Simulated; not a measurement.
# O6W2, PBE with spin-orbit coupling: a self-consistent calculation at fixed positions

Program: an electronic-structure code (development build), plane waves with its own PAW datasets. The cell is strained, with displaced atoms. It was generated, and needn't be a real material.

## Input

Lengths are in Å, energies in eV and positions fractional. Keys for the starting density, mixing and convergence are left out.

```yaml
crystal:
  lattice:
    - [5.82473184, -0.23931279, -0.04447441]
    - [-0.23931279, 5.69352134, 0.11245484]
    - [-0.02996701, 0.07577246, 3.92265491]
  atoms:
    - { symbol: O, position: [0.25246106, 0.25228523, 0.46581252] }
    - { symbol: O, position: [0.75412652, 0.7511846, 0.53173224] }
    - { symbol: W, position: [0.24869081, 0.26650644, 0.93034057], spin: 1, spin_axis: [-0.00764, 0.01931, 0.99978] }
    - { symbol: W, position: [0.76748006, 0.74875324, 0.06915346], spin: -1, spin_axis: [-0.00764, 0.01931, 0.99978] }
    - { symbol: O, position: [0.00727042, 0.01638887, 0.00986378] }
    - { symbol: O, position: [0.51051635, 0.01231642, 0.00916335] }
    - { symbol: O, position: [0.49209511, 0.51043983, 0.99859201] }
    - { symbol: O, position: [0.99729981, 0.49544363, 0.00711167] }
kpoints:
  mp_grid: { grid: [3, 3, 5], shift: [0.5, 0.0, 0.5] }
magnetization:
  noncollinear: true
  spin_orbit: true
scf:
  occupations: { method: gaussian, width: 0.0286 }
hamiltonian:
  pseudopotentials: { kind: paw_fr }
  xc: pbe
basis:
  ecutwfc: 420
```

## Result

- Free energy: -24223.2405 eV per cell, -3027.9051 eV per atom (its zero depends on the PAW datasets)
- Energy extrapolated to zero smearing: -24223.2405 eV per cell
- Valence electrons: 64
- k-points at the start of the run: 45
- Spin: spinor wavefunctions, with every site's spin moment under 0.01 μB

Electrons near each atom are the smooth valence density's integral over a sphere (radii in Å: O 0.95, W 1.40). The spheres may overlap, only waves up to 11 Å⁻¹ are summed, and the values aren't ionic charges.

| Atom | Electrons |
|---|---|
| O 1 | 5.73 |
| O 2 | 5.73 |
| W 3 | 12.82 |
| W 4 | 12.61 |
| O 5 | 5.70 |
| O 6 | 5.48 |
| O 7 | 5.69 |
| O 8 | 5.59 |

Long-wave Fourier components of the smooth valence density, as its integral over the cell times exp(-iG·r), in electrons:

| h k l | d, Å | Re | Im |
|---|---|---|---|
| 1 0 0 | 5.809 | 1.32 | -0.15 |
| 0 1 0 | 5.676 | -1.24 | -0.77 |
| 1 -1 0 | 4.238 | 28.9 | 0.75 |
| 0 0 1 | 3.920 | 26.5 | -0.84 |
| 1 1 0 | 3.902 | -27.7 | 1.74 |
| 0 1 1 | 3.285 | 3.78 | -1.31 |
| 1 0 -1 | 3.269 | -3.83 | 0.46 |
| 1 0 1 | 3.230 | 5.33 | -0.67 |
| 0 1 -1 | 3.170 | -5.17 | 0.05 |
| 1 -1 -1 | 2.934 | 4.36 | 0.62 |
| 2 0 0 | 2.905 | -4.76 | 1.36 |
| 0 2 0 | 2.838 | -4.72 | -0.39 |
| 1 -1 1 | 2.825 | 2.89 | 0.95 |
| 1 1 1 | 2.790 | -3.31 | 0.88 |

This state isn't known to be the ground state.
